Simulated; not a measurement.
# GdBi2O4I, PBE: a self-consistent calculation at fixed positions

Program: an electronic-structure code (development build), plane waves with its own PAW datasets. The cell is strained, with displaced atoms. It was generated, and needn't be a real material.

## Input

Lengths are in Å, energies in eV and positions fractional. Keys for the starting density, mixing and convergence are left out.

```yaml
crystal:
  lattice:
    - [4.047613, -0.020959, 0.137796]
    - [-0.020959, 3.971689, 0.000514]
    - [0.336198, 0.001255, 9.722336]
  atoms:
    - { symbol: Gd, position: [0.991026, 0.971876, 0.004182] }
    - { symbol: Bi, position: [0.49732, 0.507209, 0.744708] }
    - { symbol: Bi, position: [0.502842, 0.505212, 0.257179] }
    - { symbol: O, position: [0.497865, 0.98926, 0.853675] }
    - { symbol: O, position: [0.010243, 0.503278, 0.856383] }
    - { symbol: O, position: [0.502278, 0.003381, 0.15044] }
    - { symbol: O, position: [0.989059, 0.504917, 0.13551] }
    - { symbol: I, position: [0.989557, 0.998081, 0.498234] }
kpoints:
  mp_grid: { grid: [5, 5, 2], shift: [0.0, 0.0, 0.0] }
magnetization:
  spin_polarized: false
scf:
  occupations: { method: fermi_dirac }
  lower_state_search: "off"
hamiltonian:
  pseudopotentials: { kind: paw }
  xc: pbe
basis:
  ecutwfc: 420
```

## Result

- Free energy: -43905.1609 eV per cell, -5488.1451 eV per atom (its zero depends on the PAW datasets)
- Energy extrapolated to zero smearing: -43904.7975 eV per cell
- Valence electrons: 89
- k-points at the start of the run: 26
- Spin: not polarised

Electrons near each atom are the smooth valence density's integral over a sphere (radii in Å: Gd 1.40, Bi 1.40, O 0.95, I 1.40). The spheres may overlap, only waves up to 11 Å⁻¹ are summed, and the values aren't ionic charges.

| Atom | Electrons |
|---|---|
| Gd 1 | 15.83 |
| Bi 2 | 12.69 |
| Bi 3 | 12.66 |
| O 4 | 5.65 |
| O 5 | 5.64 |
| O 6 | 5.66 |
| O 7 | 5.65 |
| I 8 | 15.11 |

Long-wave Fourier components of the smooth valence density, as its integral over the cell times exp(-iG·r), in electrons:

| h k l | d, Å | Re | Im |
|---|---|---|---|
| 0 0 1 | 9.705 | 14.2 | -0.50 |
| 0 0 2 | 4.853 | 0.30 | -0.18 |
| 1 0 0 | 4.040 | 5.37 | 1.59 |
| 0 1 0 | 3.971 | 5.23 | 3.67 |
| 1 0 1 | 3.824 | 2.64 | -0.29 |
| 0 1 1 | 3.677 | 0.24 | 1.58 |
| 0 1 -1 | 3.675 | 0.97 | 2.99 |
| 1 0 -1 | 3.642 | 0.74 | 0.15 |
| 0 0 3 | 3.235 | -14.7 | -1.57 |
| 1 0 2 | 3.215 | 40.3 | 0.66 |
| 0 1 2 | 3.075 | 35.6 | 0.94 |
| 0 1 -2 | 3.072 | 36.1 | 1.66 |
| 1 0 -2 | 3.005 | 36.5 | 1.92 |
| 1 -1 0 | 2.847 | 16.9 | -0.17 |

This state isn't known to be the ground state.
